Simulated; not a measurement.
# Ag2Zn4Y2Mg2Sn2Cu2, r2SCAN: a self-consistent calculation at fixed positions

Program: an electronic-structure code (development build), plane waves with its own PAW datasets. The cell is a stack of two films. It was generated, and needn't be a real material.

## Input

Lengths are in Å, energies in eV and positions fractional. Keys for the starting density, mixing and convergence are left out.

```yaml
crystal:
  lattice:
    - [4.712574, -0.018891, -0.049503]
    - [2.372647, -4.042976, -0.037309]
    - [-0.171011, 0.050092, 16.346149]
  atoms:
    - { symbol: Ag, position: [0.8967, 0.557718, 0.172204] }
    - { symbol: Ag, position: [0.205836, 0.915738, 0.462927] }
    - { symbol: Zn, position: [0.211107, 0.898355, 0.247549] }
    - { symbol: Zn, position: [0.566711, 0.225789, 0.535489] }
    - { symbol: Zn, position: [0.577032, 0.205714, 0.108876] }
    - { symbol: Zn, position: [0.905052, 0.578572, 0.39271] }
    - { symbol: "Y", position: [0.247962, 0.888972, 0.034954] }
    - { symbol: "Y", position: [0.531826, 0.250027, 0.325935] }
    - { symbol: Mg, position: [0.442985, 0.607825, 0.72767] }
    - { symbol: Mg, position: [0.786647, 0.950271, 0.916188] }
    - { symbol: Sn, position: [0.138908, 0.286205, 0.673194] }
    - { symbol: Sn, position: [0.465097, 0.599884, 0.8743] }
    - { symbol: Cu, position: [0.797759, 0.93828, 0.627016] }
    - { symbol: Cu, position: [0.123203, 0.284094, 0.818184] }
kpoints:
  mp_grid: { grid: [5, 5, 2], shift: [0.5, 0.0, 0.0] }
magnetization:
  spin_polarized: false
scf:
  occupations: { method: fermi_dirac }
  lower_state_search: "off"
hamiltonian:
  pseudopotentials: { kind: paw }
  xc: r2scan
basis:
  ecutwfc: 500
```

## Result

- Free energy: -65419.5627 eV per cell, -4672.8259 eV per atom (its zero depends on the PAW datasets)
- Energy extrapolated to zero smearing: -65419.4609 eV per cell
- Valence electrons: 194
- k-points at the start of the run: 26
- Spin: not polarised

Electrons near each atom are the smooth valence density's integral over a sphere (radii in Å: Ag 1.40, Zn 1.40, Y 1.40, Mg 1.40, Sn 1.40, Cu 1.40). The spheres may overlap, only waves up to 11 Å⁻¹ are summed, and the values aren't ionic charges.

| Atom | Electrons |
|---|---|
| Ag 1 | 17.97 |
| Ag 2 | 17.93 |
| Zn 3 | 11.10 |
| Zn 4 | 11.60 |
| Zn 5 | 11.16 |
| Zn 6 | 11.14 |
| Y 7 | 8.81 |
| Y 8 | 8.78 |
| Mg 9 | 9.11 |
| Mg 10 | 9.02 |
| Sn 11 | 12.41 |
| Sn 12 | 12.57 |
| Cu 13 | 18.78 |
| Cu 14 | 18.50 |

Long-wave Fourier components of the smooth valence density, as its integral over the cell times exp(-iG·r), in electrons:

| h k l | d, Å | Re | Im |
|---|---|---|---|
| 0 0 1 | 16.343 | -10.2 | 10.4 |
| 0 0 2 | 8.172 | -11.4 | -4.94 |
| 0 0 3 | 5.448 | -20.7 | -0.35 |
| 0 0 4 | 4.086 | -26.2 | 12.6 |
| 1 1 0 | 4.083 | -3.12 | 2.62 |
| 1 0 0 | 4.054 | 9.71 | -7.24 |
| 0 1 0 | 4.033 | 9.99 | -4.19 |
| 1 1 -1 | 3.981 | -0.17 | -7.89 |
| 1 0 -1 | 3.949 | -12.2 | 2.99 |
| 1 1 1 | 3.941 | -4.64 | -11.2 |
| 1 0 1 | 3.921 | 1.39 | -3.35 |
| 0 1 -1 | 3.921 | -30.3 | -1.55 |
| 0 1 1 | 3.910 | -1.29 | 2.32 |
| 1 1 -2 | 3.684 | -3.30 | 7.18 |

This state isn't known to be the ground state.
